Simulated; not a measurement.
# Cu2P2Li4, revPBE: a self-consistent calculation at fixed positions

Program: an electronic-structure code (development build), plane waves with its own PAW datasets. The cell is disordered. It was generated, and needn't be a real material.

## Input

Lengths are in Å, energies in eV and positions fractional. Keys for the starting density, mixing and convergence are left out.

```yaml
crystal:
  lattice:
    - [5.228508, 0.18329, -0.614639]
    - [0.51817, 4.904098, -1.660643]
    - [0.308506, 0.477459, 4.374341]
  atoms:
    - { symbol: Cu, position: [0.200091, 0.434865, 0.44813] }
    - { symbol: Cu, position: [0.737019, 0.532653, 0.669631] }
    - { symbol: P, position: [0.423945, 0.086409, 0.053591] }
    - { symbol: P, position: [0.103034, 0.022943, 0.702626] }
    - { symbol: Li, position: [0.50286, 0.65782, 0.188503] }
    - { symbol: Li, position: [0.020176, 0.75374, 0.094482] }
    - { symbol: Li, position: [0.831244, 0.238115, 0.134339] }
    - { symbol: Li, position: [0.654579, 0.029374, 0.581778] }
kpoints:
  mp_grid: { grid: [4, 4, 4], shift: [0.5, 0.5, 0.0] }
magnetization:
  spin_polarized: false
scf:
  occupations: { method: fermi_dirac }
  lower_state_search: "off"
hamiltonian:
  pseudopotentials: { kind: paw }
  xc: revpbe
basis:
  ecutwfc: 420
```

## Result

- Free energy: -15594.9904 eV per cell, -1949.3738 eV per atom (its zero depends on the PAW datasets)
- Energy extrapolated to zero smearing: -15594.9494 eV per cell
- Valence electrons: 60
- k-points at the start of the run: 32
- Spin: not polarised

Electrons near each atom are the smooth valence density's integral over a sphere (radii in Å: Cu 1.40, P 1.39, Li 1.40). The spheres may overlap, only waves up to 11 Å⁻¹ are summed, and the values aren't ionic charges.

| Atom | Electrons |
|---|---|
| Cu 1 | 18.37 |
| Cu 2 | 18.33 |
| P 3 | 4.57 |
| P 4 | 4.45 |
| Li 5 | 2.93 |
| Li 6 | 2.79 |
| Li 7 | 3.06 |
| Li 8 | 3.01 |

Long-wave Fourier components of the smooth valence density, as the integral over the cell of the density times exp(-iG·r), in electrons:

| h k l | d, Å | Re | Im |
|---|---|---|---|
| 1 0 0 | 5.192 | 3.36 | 0.87 |
| 0 1 0 | 5.021 | -24.7 | -4.09 |
| 0 0 1 | 4.315 | -19.4 | 7.22 |
| 1 1 0 | 3.947 | -10.9 | -4.39 |
| 0 1 -1 | 3.662 | 24.0 | 9.70 |
| 1 -1 0 | 3.346 | 4.37 | -0.27 |
| 1 0 -1 | 3.331 | 13.0 | 6.21 |
| 1 0 1 | 3.306 | -20.4 | 4.63 |
| 1 1 -1 | 3.187 | -5.55 | -4.80 |
| 0 1 1 | 2.986 | 15.4 | -0.87 |
| 1 -1 1 | 2.829 | 13.1 | -4.75 |
| 1 1 1 | 2.698 | 24.6 | -3.34 |
| 2 0 0 | 2.596 | -21.3 | -10.9 |
| 0 2 0 | 2.511 | 20.3 | 0.91 |

This state isn't known to be the ground state.
